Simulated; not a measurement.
# Mg4Pt2Si2, r2SCAN: a self-consistent calculation at fixed positions

Program: an electronic-structure code (development build), plane waves with its own PAW datasets. The cell is disordered. It was generated, and needn't be a real material.

## Input

Lengths are in Å, energies in eV and positions fractional. Keys for the starting density, mixing and convergence are left out.

```yaml
crystal:
  lattice:
    - [5.270811, -0.397313, 0.879157]
    - [-1.226158, 4.981153, 1.106567]
    - [-0.990916, 0.459887, 5.217371]
  atoms:
    - { symbol: Mg, position: [0.05473, 0.030994, 0.794639] }
    - { symbol: Mg, position: [0.477007, 0.995554, 0.558701] }
    - { symbol: Mg, position: [0.287444, 0.490204, 0.942473] }
    - { symbol: Mg, position: [0.368813, 0.496816, 0.442854] }
    - { symbol: Pt, position: [0.649945, 0.979774, 0.101585] }
    - { symbol: Pt, position: [0.878613, 0.404175, 0.266222] }
    - { symbol: Si, position: [0.755605, 0.416468, 0.707907] }
    - { symbol: Si, position: [0.06937, 0.883753, 0.29544] }
kpoints:
  mp_grid: { grid: [4, 4, 4], shift: [0.0, 0.0, 0.5] }
magnetization:
  spin_polarized: false
scf:
  occupations: { method: fermi_dirac }
  lower_state_search: "off"
hamiltonian:
  pseudopotentials: { kind: paw }
  xc: r2scan
basis:
  ecutwfc: 500
```

## Result

- Free energy: -34057.5415 eV per cell, -4257.1927 eV per atom (its zero depends on the PAW datasets)
- Energy extrapolated to zero smearing: -34057.4937 eV per cell
- Valence electrons: 84
- k-points at the start of the run: 32
- Spin: not polarised

Electrons near each atom are the smooth valence density's integral over a sphere (radii in Å: Mg 1.40, Pt 1.40, Si 1.40). The spheres may overlap, only waves up to 11 Å⁻¹ are summed, and the values aren't ionic charges.

| Atom | Electrons |
|---|---|
| Mg 1 | 9.14 |
| Mg 2 | 9.29 |
| Mg 3 | 9.07 |
| Mg 4 | 9.33 |
| Pt 5 | 17.14 |
| Pt 6 | 17.13 |
| Si 7 | 3.37 |
| Si 8 | 3.34 |

Long-wave Fourier components of the smooth valence density, as the integral over the cell of the density times exp(-iG·r), in electrons:

| h k l | d, Å | Re | Im |
|---|---|---|---|
| 1 0 0 | 5.155 | -3.84 | 5.26 |
| 0 0 1 | 5.018 | 3.44 | -12.4 |
| 0 1 0 | 4.765 | 2.03 | -8.08 |
| 0 1 1 | 4.240 | 4.14 | 11.6 |
| 1 -1 0 | 4.097 | -12.4 | 17.6 |
| 1 0 1 | 3.719 | 21.2 | 5.05 |
| 1 -1 -1 | 3.623 | -2.51 | -6.00 |
| 1 0 -1 | 3.484 | -10.8 | 6.17 |
| 1 1 0 | 3.104 | -3.28 | 3.95 |
| 1 1 1 | 3.011 | -2.77 | 17.7 |
| 0 1 -1 | 2.990 | 7.71 | -9.13 |
| 1 -1 1 | 2.859 | 7.28 | 25.5 |
| 0 1 2 | 2.611 | 2.97 | -13.4 |
| 2 -1 0 | 2.579 | 9.11 | -27.9 |

This state isn't known to be the ground state.
